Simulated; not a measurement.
# Ca2Ti2O5, a composed functional: a self-consistent calculation at fixed positions

Program: an electronic-structure code (development build), plane waves with its own PAW datasets. The cell is a crystal's, with a point defect. It was generated, and needn't be a real material.

## Input

Lengths are in Å, energies in eV and positions fractional. Keys for the starting density, mixing and convergence are left out.

```yaml
crystal:
  lattice:
    - [-0.239334, 5.664326, -0.010871]
    - [5.457369, -0.239334, 0.073077]
    - [2.557299, 2.72019, -3.999971]
  atoms:
    - { symbol: Ca, position: [0.782336, 0.272874, 0.465386] }
    - { symbol: Ca, position: [0.246396, 0.751506, 0.490817] }
    - { symbol: Ti, position: [0.030342, 0.01145, 0.978357] }
    - { symbol: Ti, position: [0.485886, 0.519168, 0.001323] }
    - { symbol: O, position: [0.241682, 0.233897, 0.504223] }
    - { symbol: O, position: [0.737654, 0.737722, 0.49927] }
    - { symbol: O, position: [0.773859, 0.273925, 0.952942] }
    - { symbol: O, position: [0.242496, 0.263196, 0.002419] }
    - { symbol: O, position: [0.286738, 0.790102, 0.992334] }
kpoints:
  mp_grid: { grid: [4, 4, 5], shift: [0.5, 0.5, 0.0] }
magnetization:
  spin_polarized: false
scf:
  occupations: { method: methfessel_paxton, width: 0.0264 }
  lower_state_search: "off"
hamiltonian:
  pseudopotentials: { kind: paw }
  xc: { exchange: { pbe: 0.59, slater: 0.41 }, correlation: pbe }
basis:
  ecutwfc: 420
```

## Result

- Free energy: -11327.9142 eV per cell, -1258.6571 eV per atom (its zero depends on the PAW datasets)
- Energy extrapolated to zero smearing: -11327.9139 eV per cell
- Valence electrons: 74
- k-points at the start of the run: 40
- Spin: not polarised

Electrons near each atom are the smooth valence density's integral over a sphere (radii in Å: Ca 1.40, Ti 1.40, O 0.95). The spheres may overlap, only waves up to 11 Å⁻¹ are summed, and the values aren't ionic charges.

| Atom | Electrons |
|---|---|
| Ca 1 | 8.35 |
| Ca 2 | 8.36 |
| Ti 3 | 11.71 |
| Ti 4 | 11.58 |
| O 5 | 5.65 |
| O 6 | 5.60 |
| O 7 | 5.56 |
| O 8 | 5.73 |
| O 9 | 5.67 |

Long-wave Fourier components of the smooth valence density, as its integral over the cell times exp(-iG·r), in electrons:

| h k l | d, Å | Re | Im |
|---|---|---|---|
| 1 0 1 | 4.630 | -1.76 | -6.50 |
| 1 0 0 | 4.621 | 1.24 | -7.88 |
| 0 1 0 | 4.565 | -0.75 | -4.90 |
| 0 1 1 | 4.456 | 1.25 | -3.65 |
| 1 -1 0 | 4.098 | 8.64 | 1.27 |
| 0 0 1 | 4.030 | 8.76 | 1.02 |
| 1 1 1 | 3.761 | 18.1 | -1.45 |
| 1 -1 1 | 2.904 | 11.7 | 2.08 |
| 1 -1 -1 | 2.844 | 11.0 | 0.27 |
| 2 0 1 | 2.824 | 19.8 | 1.50 |
| 1 1 0 | 2.772 | 18.5 | -8.10 |
| 1 1 2 | 2.727 | 18.8 | -0.33 |
| 0 2 1 | 2.720 | 19.4 | 2.15 |
| 2 -1 1 | 2.485 | 3.18 | -6.60 |

This state isn't known to be the ground state.
